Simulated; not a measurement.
# Pt3Er3In3, r2SCAN: a self-consistent calculation at fixed positions

Program: an electronic-structure code (development build), plane waves with its own PAW datasets. The cell matches entry 1524356 of the Crystallography Open Database, at 0.975 times its volume per atom.

## Input

Lengths are in Å, energies in eV and positions fractional. Keys for the starting density, mixing and convergence are left out.

```yaml
crystal:
  lattice:
    - [7.505168, 0.0, 0.0]
    - [-3.752584, 6.499669, 0.0]
    - [0.0, 0.0, 3.758037]
  atoms:
    - { symbol: Pt, position: [0.3333, 0.6667, 0.0] }
    - { symbol: Pt, position: [0.6667, 0.3333, 0.0] }
    - { symbol: Er, position: [0.585, 0.0, 0.5] }
    - { symbol: Er, position: [0.415, 0.415, 0.5] }
    - { symbol: Er, position: [0.0, 0.585, 0.5] }
    - { symbol: Pt, position: [0.0, 0.0, 0.5] }
    - { symbol: In, position: [0.245, 0.0, 0.0] }
    - { symbol: In, position: [0.755, 0.755, 0.0] }
    - { symbol: In, position: [0.0, 0.245, 0.0] }
kpoints:
  mp_grid: { grid: [3, 3, 5], shift: [0.0, 0.0, 0.0] }
magnetization:
  spin_polarized: false
scf:
  occupations: { method: fermi_dirac, width: 0.0202 }
  lower_state_search: standard
hamiltonian:
  pseudopotentials: { kind: paw }
  xc: r2scan
basis:
  ecutwfc: 500
```

## Result

- Free energy: -90744.0670 eV per cell, -10082.6741 eV per atom (its zero depends on the PAW datasets)
- Energy extrapolated to zero smearing: -90744.0042 eV per cell
- Valence electrons: 159
- k-points at the start of the run: 23 (the crystal's symmetry wasn't imposed)
- Spin: not polarised

Electrons near each atom are the smooth valence density's integral over a sphere (radii in Å: Pt 1.40, Er 1.40, In 1.40). The spheres may overlap, only waves up to 11 Å⁻¹ are summed, and the values aren't ionic charges.

| Atom | Electrons |
|---|---|
| Pt 1 | 17.12 |
| Pt 2 | 17.12 |
| Er 3 | 20.05 |
| Er 4 | 20.05 |
| Er 5 | 20.05 |
| Pt 6 | 17.36 |
| In 7 | 11.72 |
| In 8 | 11.72 |
| In 9 | 11.72 |

Long-wave Fourier components of the smooth valence density, as its integral over the cell times exp(-iG·r), in electrons:

| h k l | d, Å | Re | Im |
|---|---|---|---|
| 0 1 0 | 6.500 | -2.18 | 0.00 |
| 1 0 0 | 6.500 | -2.18 | 0.00 |
| 1 -1 0 | 6.500 | -2.20 | 0.00 |
| 0 0 1 | 3.758 | -9.40 | 0.00 |
| 1 1 0 | 3.753 | 10.1 | 13.8 |
| 1 -2 0 | 3.753 | 10.1 | 13.8 |
| 2 -1 0 | 3.753 | 10.1 | -13.8 |
| 0 1 1 | 3.253 | -3.92 | 0.00 |
| 0 1 -1 | 3.253 | -3.92 | 0.00 |
| 1 0 1 | 3.253 | -3.92 | 0.00 |
| 1 0 -1 | 3.253 | -3.92 | 0.00 |
| 1 -1 1 | 3.253 | -3.93 | 0.00 |
| 1 -1 -1 | 3.253 | -3.93 | 0.00 |
| 0 2 0 | 3.250 | 21.9 | 0.00 |

This state isn't known to be the ground state.
